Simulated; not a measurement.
# Sr2In4As4, LDA: a self-consistent calculation at fixed positions

Program: an electronic-structure code (development build), plane waves with its own PAW datasets. The cell is a slab in vacuum. It was generated, and needn't be a real material.

## Input

Lengths are in Å, energies in eV and positions fractional. Keys for the starting density, mixing and convergence are left out.

```yaml
crystal:
  lattice:
    - [18.21585, 0.0, 0.0]
    - [-0.033972, -4.116979, 0.0]
    - [0.0, 0.0, 19.6746854]
  atoms:
    - { symbol: Sr, position: [0.494738, 0.215906, 0.49316519] }
    - { symbol: Sr, position: [0.008712, 0.328395, 0.5040724] }
    - { symbol: In, position: [0.323778, 0.677039, 0.43202724] }
    - { symbol: In, position: [0.834335, 0.78574, 0.55147672] }
    - { symbol: In, position: [0.171096, 0.774818, 0.44609297] }
    - { symbol: In, position: [0.674126, 0.746119, 0.56451015] }
    - { symbol: As, position: [0.397853, 0.716745, 0.56797276] }
    - { symbol: As, position: [0.875882, 0.721899, 0.43852435] }
    - { symbol: As, position: [0.122149, 0.722388, 0.5595895] }
    - { symbol: As, position: [0.620247, 0.740677, 0.43417267] }
kpoints:
  mp_grid: { grid: [1, 5, 1], shift: [0.5, 0.0, 0.0] }
magnetization:
  spin_polarized: false
scf:
  occupations: { method: methfessel_paxton, width: 0.0154 }
  lower_state_search: "off"
hamiltonian:
  pseudopotentials: { kind: paw }
  xc: lda
efield:
  axis: 3
  dipole_correction: true
  amplitude: -0.048
basis:
  ecutwfc: 420
```

## Result

- Free energy: -47805.0847 eV per cell, -4780.5085 eV per atom (its zero depends on the PAW datasets)
- Energy extrapolated to zero smearing: -47805.0839 eV per cell
- Valence electrons: 132
- k-points at the start of the run: 3
- Spin: not polarised

Electrons near each atom are the smooth valence density's integral over a sphere (radii in Å: Sr 1.40, In 1.40, As 1.40). The spheres may overlap, only waves up to 11 Å⁻¹ are summed, and the values aren't ionic charges.

| Atom | Electrons |
|---|---|
| Sr 1 | 8.01 |
| Sr 2 | 8.02 |
| In 3 | 11.32 |
| In 4 | 11.51 |
| In 5 | 11.50 |
| In 6 | 11.33 |
| As 7 | 13.72 |
| As 8 | 13.89 |
| As 9 | 13.96 |
| As 10 | 13.72 |

Long-wave Fourier components of the smooth valence density, as the integral over the cell of the density times exp(-iG·r), in electrons:

| h k l | d, Å | Re | Im |
|---|---|---|---|
| 0 0 1 | 19.675 | -122 | -0.55 |
| 1 0 0 | 18.215 | -0.55 | 0.26 |
| 1 0 1 | 13.366 | -0.91 | -0.26 |
| 1 0 -1 | 13.366 | 0.46 | -0.39 |
| 0 0 2 | 9.837 | 93.7 | 0.91 |
| 2 0 0 | 9.108 | -3.69 | -0.68 |
| 1 0 2 | 8.656 | 3.30 | 0.23 |
| 1 0 -2 | 8.656 | 1.12 | 0.74 |
| 2 0 1 | 8.265 | 2.67 | 2.68 |
| 2 0 -1 | 8.265 | 1.93 | -1.07 |
| 2 0 2 | 6.683 | 0.85 | -4.35 |
| 2 0 -2 | 6.683 | 2.02 | 2.12 |
| 0 0 3 | 6.558 | -55.4 | -0.96 |
| 1 0 3 | 6.170 | -5.74 | 0.01 |

This state isn't known to be the ground state.
